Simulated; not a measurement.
# S6Al4, LDA: a self-consistent calculation at fixed positions

Program: an electronic-structure code (development build), plane waves with its own PAW datasets. The cell is a known structure type with other elements put in, then strained and with its atoms displaced. It was generated, and needn't be a real material.

## Input

Lengths are in Å, energies in eV and positions fractional. Keys for the starting density, mixing and convergence are left out.

```yaml
crystal:
  lattice:
    - [-0.0084, 6.439113, -0.01204]
    - [5.497742, -3.226846, 0.010929]
    - [3.551442, 0.006494, -5.970957]
  atoms:
    - { symbol: S, position: [0.759293, 0.338049, 0.028982] }
    - { symbol: S, position: [0.596477, 0.369536, 0.509436] }
    - { symbol: S, position: [0.081667, 0.971528, 0.995683] }
    - { symbol: S, position: [0.897742, 0.997702, 0.499229] }
    - { symbol: S, position: [0.450441, 0.686351, 0.988763] }
    - { symbol: S, position: [0.257227, 0.63305, 0.528541] }
    - { symbol: Al, position: [0.474397, 0.075627, 0.913033] }
    - { symbol: Al, position: [0.645307, 0.116832, 0.357705] }
    - { symbol: Al, position: [0.130612, 0.435485, 0.862783] }
    - { symbol: Al, position: [0.318651, 0.46227, 0.358082] }
kpoints:
  mp_grid: { grid: [4, 4, 3], shift: [0.5, 0.0, 0.0] }
magnetization:
  spin_polarized: false
scf:
  occupations: { method: fermi_dirac, width: 0.01 }
  lower_state_search: "off"
hamiltonian:
  pseudopotentials: { kind: paw }
  xc: lda
basis:
  ecutwfc: 420
```

## Result

- Free energy: -7276.1287 eV per cell, -727.6129 eV per atom (its zero depends on the PAW datasets)
- Energy extrapolated to zero smearing: -7276.1287 eV per cell
- Valence electrons: 48
- k-points at the start of the run: 24
- Spin: not polarised

Electrons near each atom are the smooth valence density's integral over a sphere (radii in Å: S 1.32, Al 1.40). The spheres may overlap, only waves up to 11 Å⁻¹ are summed, and the values aren't ionic charges.

| Atom | Electrons |
|---|---|
| S 1 | 5.66 |
| S 2 | 5.38 |
| S 3 | 5.26 |
| S 4 | 5.30 |
| S 5 | 5.49 |
| S 6 | 5.67 |
| Al 7 | 2.49 |
| Al 8 | 2.75 |
| Al 9 | 2.53 |
| Al 10 | 2.58 |

Long-wave Fourier components of the smooth valence density, as the integral over the cell of the density times exp(-iG·r), in electrons:

| h k l | d, Å | Re | Im |
|---|---|---|---|
| 0 0 1 | 5.974 | 0.30 | 0.19 |
| 1 -1 0 | 5.331 | -1.14 | 2.95 |
| 1 0 0 | 5.311 | -2.32 | 0.08 |
| 0 1 1 | 5.223 | 0.77 | 0.64 |
| 0 1 0 | 4.724 | -1.26 | -1.34 |
| 1 0 1 | 4.704 | 2.91 | -0.42 |
| 1 -1 -1 | 4.698 | -1.68 | -2.40 |
| 1 -1 1 | 3.512 | -1.78 | -1.84 |
| 1 0 -1 | 3.497 | -1.50 | -0.59 |
| 0 1 2 | 3.439 | 0.07 | 2.35 |
| 2 -1 0 | 3.220 | 8.58 | -1.00 |
| 1 -2 -1 | 3.187 | 0.30 | -10.6 |
| 1 1 1 | 3.179 | -1.10 | -10.2 |
| 0 1 -1 | 3.029 | 2.33 | 0.84 |

This state isn't known to be the ground state.
